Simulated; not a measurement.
# Cu2Rh4S8, r2SCAN: a self-consistent calculation at fixed positions

Program: an electronic-structure code (development build), plane waves with its own PAW datasets. The cell is a known structure type with other elements put in, at an estimated volume. It was generated, and needn't be a real material.

## Input

Lengths are in Å, energies in eV and positions fractional. Keys for the starting density, mixing and convergence are left out.

```yaml
crystal:
  lattice:
    - [0.0, 4.942962, 4.942962]
    - [4.942962, 0.0, 4.942962]
    - [4.942962, 4.942962, 0.0]
  atoms:
    - { symbol: Cu, position: [0.0, 0.0, 0.0] }
    - { symbol: Cu, position: [0.25, 0.25, 0.25] }
    - { symbol: Rh, position: [0.625, 0.625, 0.625] }
    - { symbol: Rh, position: [0.125, 0.625, 0.625] }
    - { symbol: Rh, position: [0.625, 0.625, 0.125] }
    - { symbol: Rh, position: [0.625, 0.125, 0.625] }
    - { symbol: S, position: [0.385, 0.385, 0.385] }
    - { symbol: S, position: [0.405, 0.865, 0.865] }
    - { symbol: S, position: [0.385, 0.385, 0.845] }
    - { symbol: S, position: [0.865, 0.405, 0.865] }
    - { symbol: S, position: [0.845, 0.385, 0.385] }
    - { symbol: S, position: [0.865, 0.865, 0.865] }
    - { symbol: S, position: [0.385, 0.845, 0.385] }
    - { symbol: S, position: [0.865, 0.865, 0.405] }
kpoints:
  mp_grid: { grid: [3, 3, 3], shift: [0.0, 0.0, 0.0] }
magnetization:
  spin_polarized: false
scf:
  occupations: { method: fermi_dirac }
  lower_state_search: "off"
hamiltonian:
  pseudopotentials: { kind: paw }
  xc: r2scan
basis:
  ecutwfc: 500
```

## Result

- Free energy: -46178.2768 eV per cell, -3298.4483 eV per atom (its zero depends on the PAW datasets)
- Energy extrapolated to zero smearing: -46178.1559 eV per cell
- Valence electrons: 154
- k-points at the start of the run: 4
- Spin: not polarised

Electrons near each atom are the smooth valence density's integral over a sphere (radii in Å: Cu 1.40, Rh 1.40, S 1.32). The spheres may overlap, only waves up to 11 Å⁻¹ are summed, and the values aren't ionic charges.

| Atom | Electrons |
|---|---|
| Cu 1 | 18.73 |
| Cu 2 | 18.73 |
| Rh 3 | 16.55 |
| Rh 4 | 16.55 |
| Rh 5 | 16.55 |
| Rh 6 | 16.55 |
| S 7 | 5.48 |
| S 8 | 5.48 |
| S 9 | 5.48 |
| S 10 | 5.48 |
| S 11 | 5.48 |
| S 12 | 5.48 |
| S 13 | 5.48 |
| S 14 | 5.48 |

Long-wave Fourier components of the smooth valence density, as its integral over the cell times exp(-iG·r), in electrons:

| h k l | d, Å | Re | Im |
|---|---|---|---|
| 0 0 1 | 5.708 | -5.92 | 5.92 |
| 0 1 0 | 5.708 | -5.92 | 5.92 |
| 1 0 0 | 5.708 | -5.92 | 5.92 |
| 1 1 1 | 5.708 | -5.92 | -5.92 |
| 0 1 -1 | 3.495 | 31.3 | 0.00 |
| 1 0 -1 | 3.495 | 31.3 | 0.00 |
| 1 1 2 | 3.495 | 31.3 | 0.00 |
| 1 2 1 | 3.495 | 31.3 | 0.00 |
| 1 -1 0 | 3.495 | 31.3 | 0.00 |
| 2 1 1 | 3.495 | 31.3 | 0.00 |
| 0 1 2 | 2.981 | 29.1 | 29.1 |
| 0 2 1 | 2.981 | 29.1 | 29.1 |
| 1 0 2 | 2.981 | 29.1 | 29.1 |
| 1 1 -1 | 2.981 | 29.1 | -29.1 |

This state isn't known to be the ground state.
